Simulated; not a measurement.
# Ag4S6Ge, a composed functional: a self-consistent calculation at fixed positions

Program: an electronic-structure code (development build), plane waves with its own PAW datasets. The cell is a crystal's, with a point defect. It was generated, and needn't be a real material.

## Input

Lengths are in Å, energies in eV and positions fractional. Keys for the starting density, mixing and convergence are left out.

```yaml
crystal:
  lattice:
    - [5.844472, 3.629469, -0.085626]
    - [5.780621, -3.523117, -0.126242]
    - [0.113993, -0.036399, -6.317901]
  atoms:
    - { symbol: Ag, position: [0.004178, 0.317227, 0.02443] }
    - { symbol: Ag, position: [0.010708, 0.659164, 0.555197] }
    - { symbol: Ag, position: [0.698493, 0.00488, 0.028265] }
    - { symbol: Ag, position: [0.29608, 0.033638, 0.521408] }
    - { symbol: S, position: [0.335984, 0.676069, 0.688841] }
    - { symbol: S, position: [0.671777, 0.337829, 0.210203] }
    - { symbol: S, position: [0.915823, 0.347366, 0.603917] }
    - { symbol: S, position: [0.050135, 0.660332, 0.103047] }
    - { symbol: S, position: [0.6864, 0.028934, 0.595621] }
    - { symbol: S, position: [0.316616, 0.961481, 0.098931] }
    - { symbol: Ge, position: [0.400606, 0.579403, 0.057488] }
kpoints:
  mp_grid: { grid: [3, 3, 3], shift: [0.0, 0.5, 0.0] }
magnetization:
  spin_polarized: false
scf:
  occupations: { method: fermi_dirac }
  lower_state_search: "off"
hamiltonian:
  pseudopotentials: { kind: paw }
  xc: { exchange: r2scan, correlation: pbesol }
total_charge: 1
basis:
  ecutwfc: 500
```

## Result

- Free energy: -40213.1528 eV per cell, -3655.7412 eV per atom (its zero depends on the PAW datasets)
- Energy extrapolated to zero smearing: -40212.9669 eV per cell
- Valence electrons: 125
- k-points at the start of the run: 14
- Spin: not polarised

Electrons near each atom are the smooth valence density's integral over a sphere (radii in Å: Ag 1.40, S 1.32, Ge 1.40). The spheres may overlap, only waves up to 11 Å⁻¹ are summed, and the values aren't ionic charges.

| Atom | Electrons |
|---|---|
| Ag 1 | 17.97 |
| Ag 2 | 17.92 |
| Ag 3 | 17.87 |
| Ag 4 | 17.85 |
| S 5 | 5.17 |
| S 6 | 5.40 |
| S 7 | 5.02 |
| S 8 | 5.30 |
| S 9 | 4.98 |
| S 10 | 5.21 |
| Ge 11 | 13.18 |

Long-wave Fourier components of the smooth valence density, as its integral over the cell times exp(-iG·r), in electrons:

| h k l | d, Å | Re | Im |
|---|---|---|---|
| 0 0 1 | 6.314 | 11.7 | -2.17 |
| 1 0 0 | 6.141 | 13.8 | -7.87 |
| 0 1 0 | 6.041 | 5.95 | 1.29 |
| 1 1 0 | 5.809 | -9.98 | 1.62 |
| 0 1 1 | 4.430 | -13.1 | -12.6 |
| 1 0 1 | 4.422 | -4.72 | 23.1 |
| 1 0 -1 | 4.383 | -10.5 | 10.7 |
| 1 1 1 | 4.355 | 11.4 | -2.75 |
| 0 1 -1 | 4.303 | -1.29 | -14.8 |
| 1 1 -1 | 4.200 | 14.2 | 8.08 |
| 1 -1 0 | 3.576 | -28.1 | 9.46 |
| 2 1 0 | 3.432 | -47.2 | -4.32 |
| 1 2 0 | 3.380 | -44.4 | 5.03 |
| 0 0 2 | 3.157 | 53.5 | -40.7 |

This state isn't known to be the ground state.
